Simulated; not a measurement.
# Os4Hf4Co3Sc3, PBE: a self-consistent calculation at fixed positions

Program: an electronic-structure code (development build), plane waves with its own PAW datasets. The cell is a stack of two films. It was generated, and needn't be a real material.

## Input

Lengths are in Å, energies in eV and positions fractional. Keys for the starting density, mixing and convergence are left out.

```yaml
crystal:
  lattice:
    - [3.263437, -0.025443, 0.003953]
    - [0.025443, -3.235735, -0.016572]
    - [0.028453, 0.119283, 22.959533]
  atoms:
    - { symbol: Os, position: [0.134969, 0.941655, 0.104024] }
    - { symbol: Os, position: [0.099625, 0.970826, 0.257038] }
    - { symbol: Os, position: [0.157762, 0.86571, 0.405188] }
    - { symbol: Os, position: [0.157089, 0.95372, 0.548834] }
    - { symbol: Hf, position: [0.639879, 0.451584, 0.035618] }
    - { symbol: Hf, position: [0.64073, 0.42377, 0.183552] }
    - { symbol: Hf, position: [0.655999, 0.431961, 0.324003] }
    - { symbol: Hf, position: [0.652051, 0.487917, 0.471407] }
    - { symbol: Co, position: [0.716762, 0.405664, 0.621318] }
    - { symbol: Co, position: [0.673211, 0.410754, 0.757593] }
    - { symbol: Co, position: [0.696922, 0.395604, 0.883672] }
    - { symbol: Sc, position: [0.200208, 0.865824, 0.684158] }
    - { symbol: Sc, position: [0.19794, 0.907166, 0.814701] }
    - { symbol: Sc, position: [0.209037, 0.906896, 0.955175] }
kpoints:
  mp_grid: { grid: [6, 6, 1], shift: [0.5, 0.0, 0.5] }
magnetization:
  spin_polarized: false
scf:
  occupations: { method: fermi_dirac }
  lower_state_search: "off"
hamiltonian:
  pseudopotentials: { kind: paw }
  xc: pbe
basis:
  ecutwfc: 420
```

## Result

- Free energy: -130212.1417 eV per cell, -9300.8673 eV per atom (its zero depends on the PAW datasets)
- Energy extrapolated to zero smearing: -130211.9009 eV per cell
- Valence electrons: 252
- k-points at the start of the run: 18
- Spin: not polarised

Electrons near each atom are the smooth valence density's integral over a sphere (radii in Å: Os 1.40, Hf 1.40, Co 1.39, Sc 1.40). The spheres may overlap, only waves up to 11 Å⁻¹ are summed, and the values aren't ionic charges.

| Atom | Electrons |
|---|---|
| Os 1 | 14.85 |
| Os 2 | 14.99 |
| Os 3 | 14.95 |
| Os 4 | 14.58 |
| Hf 5 | 24.23 |
| Hf 6 | 24.09 |
| Hf 7 | 24.20 |
| Hf 8 | 24.28 |
| Co 9 | 16.49 |
| Co 10 | 16.62 |
| Co 11 | 16.49 |
| Sc 12 | 9.66 |
| Sc 13 | 9.77 |
| Sc 14 | 9.75 |

Long-wave Fourier components of the smooth valence density, as its integral over the cell times exp(-iG·r), in electrons:

| h k l | d, Å | Re | Im |
|---|---|---|---|
| 0 0 1 | 22.959 | -6.13 | -23.7 |
| 0 0 2 | 11.479 | 1.87 | -1.55 |
| 0 0 3 | 7.653 | -4.74 | -7.23 |
| 0 0 4 | 5.740 | 6.44 | -7.37 |
| 0 0 5 | 4.592 | -0.55 | -12.6 |
| 0 0 6 | 3.826 | 7.80 | 0.91 |
| 0 0 7 | 3.280 | -9.43 | -51.8 |
| 1 0 0 | 3.263 | -25.9 | 46.4 |
| 0 1 0 | 3.235 | -50.4 | -17.2 |
| 1 0 1 | 3.232 | -1.03 | 5.59 |
| 1 0 -1 | 3.229 | -10.5 | -3.11 |
| 0 1 -1 | 3.208 | 0.23 | -14.0 |
| 0 1 1 | 3.199 | -0.57 | -1.99 |
| 1 0 2 | 3.141 | -3.93 | -7.20 |

This state isn't known to be the ground state.
